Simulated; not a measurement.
# Ni3Se2Pb2, PBE with spin-orbit coupling: a self-consistent calculation at fixed positions

Program: an electronic-structure code (development build), plane waves with its own PAW datasets. The cell is strained, with displaced atoms. It was generated, and needn't be a real material.

## Input

Lengths are in Å, energies in eV and positions fractional. Keys for the starting density, mixing and convergence are left out.

```yaml
crystal:
  lattice:
    - [2.733744, 4.830188, 0.056654]
    - [-2.868815, 4.908171, -0.030827]
    - [0.119192, -3.233477, 5.111472]
  atoms:
    - { symbol: Ni, position: [0.015313, 0.003948, 0.512504] }
    - { symbol: Ni, position: [0.500193, 0.00868, 0.504334] }
    - { symbol: Ni, position: [0.000153, 0.49546, 0.486954] }
    - { symbol: Se, position: [0.283482, 0.267771, 0.842381] }
    - { symbol: Se, position: [0.725907, 0.710315, 0.163246] }
    - { symbol: Pb, position: [0.495925, 0.494906, 0.492965] }
    - { symbol: Pb, position: [0.998372, 0.007617, 0.007615] }
kpoints:
  mp_grid: { grid: [4, 4, 4], shift: [0.5, 0.0, 0.0] }
magnetization:
  noncollinear: true
  spin_orbit: true
scf:
  occupations: { method: fermi_dirac }
hamiltonian:
  pseudopotentials: { kind: paw_fr }
  xc: pbe
basis:
  ecutwfc: 420
```

## Result

- Free energy: -52350.0752 eV per cell, -7478.5822 eV per atom (its zero depends on the PAW datasets)
- Energy extrapolated to zero smearing: -52350.0050 eV per cell
- Valence electrons: 114
- k-points at the start of the run: 32
- Spin: spinor wavefunctions, with every site's spin moment under 0.01 μB

Electrons near each atom are the smooth valence density's integral over a sphere (radii in Å: Ni 1.38, Se 1.40, Pb 1.40). The spheres may overlap, only waves up to 11 Å⁻¹ are summed, and the values aren't ionic charges.

| Atom | Electrons |
|---|---|
| Ni 1 | 17.64 |
| Ni 2 | 17.67 |
| Ni 3 | 17.59 |
| Se 4 | 15.13 |
| Se 5 | 15.09 |
| Pb 6 | 12.03 |
| Pb 7 | 11.94 |

Long-wave Fourier components of the smooth valence density, as its integral over the cell times exp(-iG·r), in electrons:

| h k l | d, Å | Re | Im |
|---|---|---|---|
| 0 0 1 | 5.118 | -33.8 | -0.88 |
| 0 1 0 | 4.648 | 11.0 | -2.87 |
| 1 1 -1 | 4.632 | 10.5 | -0.98 |
| 1 0 0 | 4.616 | 11.0 | -1.54 |
| 0 1 -1 | 4.183 | -19.7 | -3.41 |
| 1 1 0 | 4.122 | -20.0 | -2.18 |
| 1 0 -1 | 4.016 | -19.6 | 2.59 |
| 1 0 1 | 3.040 | 17.8 | 0.38 |
| 1 1 -2 | 3.006 | 17.1 | 3.77 |
| 0 1 1 | 2.991 | 17.2 | 4.74 |
| 1 2 -1 | 2.842 | 21.5 | 2.82 |
| 1 -1 0 | 2.800 | 21.2 | -2.94 |
| 2 1 -1 | 2.774 | 21.2 | 2.45 |
| 0 1 -2 | 2.632 | -3.44 | 2.44 |

This state isn't known to be the ground state.
